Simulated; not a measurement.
# Ho4Ni8, r2SCAN: a self-consistent calculation at fixed positions

Program: an electronic-structure code (development build), plane waves with its own PAW datasets. The cell matches entry 1538295 of the Crystallography Open Database, at 0.989 times its volume per atom.

## Input

Lengths are in Å, energies in eV and positions fractional. Keys for the starting density, mixing and convergence are left out.

```yaml
crystal:
  lattice:
    - [0.0, 3.55291907, 3.55291907]
    - [7.10583815, 0.0, 7.10583815]
    - [3.55291907, 3.55291907, 0.0]
  atoms:
    - { symbol: Ho, position: [0.0, 0.0, 0.0], spin: 4.0 }
    - { symbol: Ho, position: [0.0, 0.5, 0.0], spin: 4.0 }
    - { symbol: Ho, position: [0.25, 0.125, 0.25], spin: 4.0 }
    - { symbol: Ho, position: [0.25, 0.625, 0.25], spin: 4.0 }
    - { symbol: Ni, position: [0.625, 0.3125, 0.625], spin: 2.0 }
    - { symbol: Ni, position: [0.625, 0.8125, 0.625], spin: 2.0 }
    - { symbol: Ni, position: [0.125, 0.3125, 0.625], spin: 2.0 }
    - { symbol: Ni, position: [0.125, 0.8125, 0.625], spin: 2.0 }
    - { symbol: Ni, position: [0.625, 0.3125, 0.125], spin: 2.0 }
    - { symbol: Ni, position: [0.625, 0.8125, 0.125], spin: 2.0 }
    - { symbol: Ni, position: [0.625, 0.0625, 0.625], spin: 2.0 }
    - { symbol: Ni, position: [0.625, 0.5625, 0.625], spin: 2.0 }
kpoints:
  mp_grid: { grid: [5, 3, 5], shift: [0.0, 0.5, 0.0] }
magnetization:
  spin_polarized: true
scf:
  occupations: { method: fermi_dirac }
hamiltonian:
  pseudopotentials: { kind: paw }
  xc: r2scan
basis:
  ecutwfc: 500
```

## Result

- Free energy: -92095.2814 eV per cell, -7674.6068 eV per atom (its zero depends on the PAW datasets)
- Energy extrapolated to zero smearing: -92095.1463 eV per cell
- Valence electrons: 228
- k-points at the start of the run: 38 (the crystal's symmetry wasn't imposed)
- Spin: collinear

Electrons near each atom are the smooth valence density's integral over a sphere (radii in Å: Ho 1.40, Ni 1.38). The spheres may overlap, only waves up to 11 Å⁻¹ are summed, and the values aren't ionic charges. The spin moments are the program's own, from other spheres that don't overlap.

| Atom | Electrons | Spin moment, μB |
|---|---|---|
| Ho 1 | 18.86 | 3.97 |
| Ho 2 | 18.86 | 3.97 |
| Ho 3 | 18.86 | 3.97 |
| Ho 4 | 18.86 | 3.97 |
| Ni 5 | 17.81 | -0.01 |
| Ni 6 | 17.81 | -0.02 |
| Ni 7 | 17.81 | -0.02 |
| Ni 8 | 17.81 | -0.02 |
| Ni 9 | 17.81 | -0.02 |
| Ni 10 | 17.81 | -0.01 |
| Ni 11 | 17.81 | 0.00 |
| Ni 12 | 17.81 | -0.03 |

Long-wave Fourier components of the smooth valence density, as its integral over the cell times exp(-iG·r), in electrons:

| h k l | d, Å | Re | Im |
|---|---|---|---|
| 0 2 0 | 4.103 | -11.5 | 11.5 |
| 1 2 1 | 4.103 | -11.5 | -11.5 |
| 0 0 1 | 4.103 | -11.5 | 11.5 |
| 1 0 0 | 4.103 | -11.5 | 11.5 |
| 1 4 1 | 2.512 | 46.6 | 0.00 |
| 0 2 -1 | 2.512 | 46.6 | 0.00 |
| 1 -2 0 | 2.512 | 46.6 | 0.00 |
| 1 0 -1 | 2.512 | 46.6 | 0.00 |
| 1 2 2 | 2.512 | 46.6 | 0.00 |
| 2 2 1 | 2.512 | 46.6 | 0.00 |
| 0 4 1 | 2.143 | 51.3 | 51.3 |
| 1 4 0 | 2.143 | 51.3 | 51.3 |
| 1 4 2 | 2.143 | 51.4 | -51.4 |
| 2 4 1 | 2.143 | 51.3 | -51.3 |

This state isn't known to be the ground state. An open f shell has many self-consistent states, and a run often ends in a higher one.
